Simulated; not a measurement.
# Se8SnMo6, r2SCAN: a self-consistent calculation at fixed positions

Program: an electronic-structure code (development build), plane waves with its own PAW datasets. The cell is a known structure type with other elements put in, at an estimated volume. It was generated, and needn't be a real material.

## Input

Lengths are in Å, energies in eV and positions fractional. Keys for the starting density, mixing and convergence are left out.

```yaml
crystal:
  lattice:
    - [6.796566, 0.0, 0.0]
    - [0.035592, 6.796472, 0.0]
    - [0.035592, 0.035404, 6.796378]
  atoms:
    - { symbol: Se, position: [0.37939, 0.12593, 0.74358] }
    - { symbol: Se, position: [0.74358, 0.37939, 0.12593] }
    - { symbol: Se, position: [0.12593, 0.74358, 0.37939] }
    - { symbol: Se, position: [0.62061, 0.87407, 0.25642] }
    - { symbol: Se, position: [0.25642, 0.62061, 0.87407] }
    - { symbol: Se, position: [0.87407, 0.25642, 0.62061] }
    - { symbol: Se, position: [0.24117, 0.24117, 0.24117] }
    - { symbol: Se, position: [0.75883, 0.75883, 0.75883] }
    - { symbol: Sn, position: [0.0, 0.0, 0.0] }
    - { symbol: Mo, position: [0.22509, 0.41632, 0.56109] }
    - { symbol: Mo, position: [0.56109, 0.22509, 0.41632] }
    - { symbol: Mo, position: [0.41632, 0.56109, 0.22509] }
    - { symbol: Mo, position: [0.77491, 0.58368, 0.43891] }
    - { symbol: Mo, position: [0.43891, 0.77491, 0.58368] }
    - { symbol: Mo, position: [0.58368, 0.43891, 0.77491] }
kpoints:
  mp_grid: { grid: [3, 3, 3], shift: [0.0, 0.0, 0.0] }
magnetization:
  spin_polarized: false
scf:
  occupations: { method: methfessel_paxton, width: 0.1308 }
  lower_state_search: "off"
hamiltonian:
  pseudopotentials: { kind: paw }
  xc: r2scan
basis:
  ecutwfc: 500
```

## Result

- Free energy: -79677.1060 eV per cell, -5311.8071 eV per atom (its zero depends on the PAW datasets)
- Energy extrapolated to zero smearing: -79677.1044 eV per cell
- Valence electrons: 226
- k-points at the start of the run: 6
- Spin: not polarised

Electrons near each atom are the smooth valence density's integral over a sphere (radii in Å: Se 1.40, Sn 1.40, Mo 1.40). The spheres may overlap, only waves up to 11 Å⁻¹ are summed, and the values aren't ionic charges.

| Atom | Electrons |
|---|---|
| Se 1 | 15.24 |
| Se 2 | 15.24 |
| Se 3 | 15.24 |
| Se 4 | 15.24 |
| Se 5 | 15.24 |
| Se 6 | 15.24 |
| Se 7 | 15.33 |
| Se 8 | 15.33 |
| Sn 9 | 11.96 |
| Mo 10 | 12.81 |
| Mo 11 | 12.81 |
| Mo 12 | 12.81 |
| Mo 13 | 12.81 |
| Mo 14 | 12.81 |
| Mo 15 | 12.81 |

Long-wave Fourier components of the smooth valence density, as its integral over the cell times exp(-iG·r), in electrons:

| h k l | d, Å | Re | Im |
|---|---|---|---|
| 0 1 0 | 6.796 | -28.3 | 0.00 |
| 1 0 0 | 6.796 | -28.3 | 0.00 |
| 0 0 1 | 6.796 | -28.3 | 0.00 |
| 0 1 1 | 4.818 | 7.46 | 0.00 |
| 1 1 0 | 4.818 | 7.46 | 0.00 |
| 1 0 1 | 4.818 | 7.46 | 0.00 |
| 0 1 -1 | 4.793 | 9.69 | 0.00 |
| 1 0 -1 | 4.793 | 9.69 | 0.00 |
| 1 -1 0 | 4.793 | 9.69 | 0.00 |
| 1 1 1 | 3.945 | 22.9 | 0.00 |
| 1 1 -1 | 3.917 | 16.7 | 0.00 |
| 1 -1 1 | 3.917 | 16.7 | 0.00 |
| 1 -1 -1 | 3.917 | 16.7 | 0.00 |
| 0 2 0 | 3.398 | -32.2 | 0.00 |

This state isn't known to be the ground state.
